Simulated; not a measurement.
# Cr6Ir2, PBE: a self-consistent calculation at fixed positions

Program: an electronic-structure code (development build), plane waves with its own PAW datasets. The cell is strained, with displaced atoms. It was generated, and needn't be a real material.

## Input

Lengths are in Å, energies in eV and positions fractional. Keys for the starting density, mixing and convergence are left out.

```yaml
crystal:
  lattice:
    - [4.624044, 0.101731, 0.066511]
    - [0.101731, 4.534651, 0.0157]
    - [0.066511, 0.0157, 4.628111]
  atoms:
    - { symbol: Cr, position: [0.278464, 0.979937, 0.483299] }
    - { symbol: Cr, position: [0.456456, 0.770448, 0.954569] }
    - { symbol: Cr, position: [0.764333, 0.966745, 0.52611] }
    - { symbol: Cr, position: [0.546539, 0.245619, 0.002926] }
    - { symbol: Cr, position: [0.073128, 0.502349, 0.751171] }
    - { symbol: Cr, position: [0.93693, 0.562188, 0.274299] }
    - { symbol: Ir, position: [0.985376, 0.9945, 0.006451] }
    - { symbol: Ir, position: [0.49979, 0.477845, 0.510941] }
kpoints:
  mp_grid: { grid: [4, 4, 4], shift: [0.0, 0.0, 0.5] }
magnetization:
  spin_polarized: false
scf:
  occupations: { method: fermi_dirac }
  lower_state_search: "off"
hamiltonian:
  pseudopotentials: { kind: paw }
  xc: pbe
basis:
  ecutwfc: 420
```

## Result

- Free energy: -44134.9206 eV per cell, -5516.8651 eV per atom (its zero depends on the PAW datasets)
- Energy extrapolated to zero smearing: -44134.7516 eV per cell
- Valence electrons: 118
- k-points at the start of the run: 32
- Spin: not polarised

Electrons near each atom are the smooth valence density's integral over a sphere (radii in Å: Cr 1.40, Ir 1.40). The spheres may overlap, only waves up to 11 Å⁻¹ are summed, and the values aren't ionic charges.

| Atom | Electrons |
|---|---|
| Cr 1 | 14.10 |
| Cr 2 | 14.26 |
| Cr 3 | 14.24 |
| Cr 4 | 14.17 |
| Cr 5 | 14.22 |
| Cr 6 | 14.24 |
| Ir 7 | 16.57 |
| Ir 8 | 16.64 |

Long-wave Fourier components of the smooth valence density, as its integral over the cell times exp(-iG·r), in electrons:

| h k l | d, Å | Re | Im |
|---|---|---|---|
| 0 0 1 | 4.627 | -1.93 | 4.28 |
| 1 0 0 | 4.619 | -2.27 | 0.89 |
| 0 1 0 | 4.531 | 2.47 | 7.01 |
| 1 0 1 | 3.317 | 8.82 | -2.96 |
| 1 1 0 | 3.309 | 4.91 | 7.17 |
| 0 1 1 | 3.247 | 5.24 | -3.59 |
| 0 1 -1 | 3.228 | 4.11 | -1.37 |
| 1 0 -1 | 3.223 | -4.25 | 4.13 |
| 1 -1 0 | 3.165 | -1.89 | -3.83 |
| 1 1 1 | 2.723 | 2.52 | 1.51 |
| 1 1 -1 | 2.660 | 10.0 | -1.15 |
| 1 -1 1 | 2.631 | -19.0 | 0.33 |
| 1 -1 -1 | 2.594 | 9.11 | 3.83 |
| 0 0 2 | 2.313 | 28.2 | 3.83 |

This state isn't known to be the ground state.
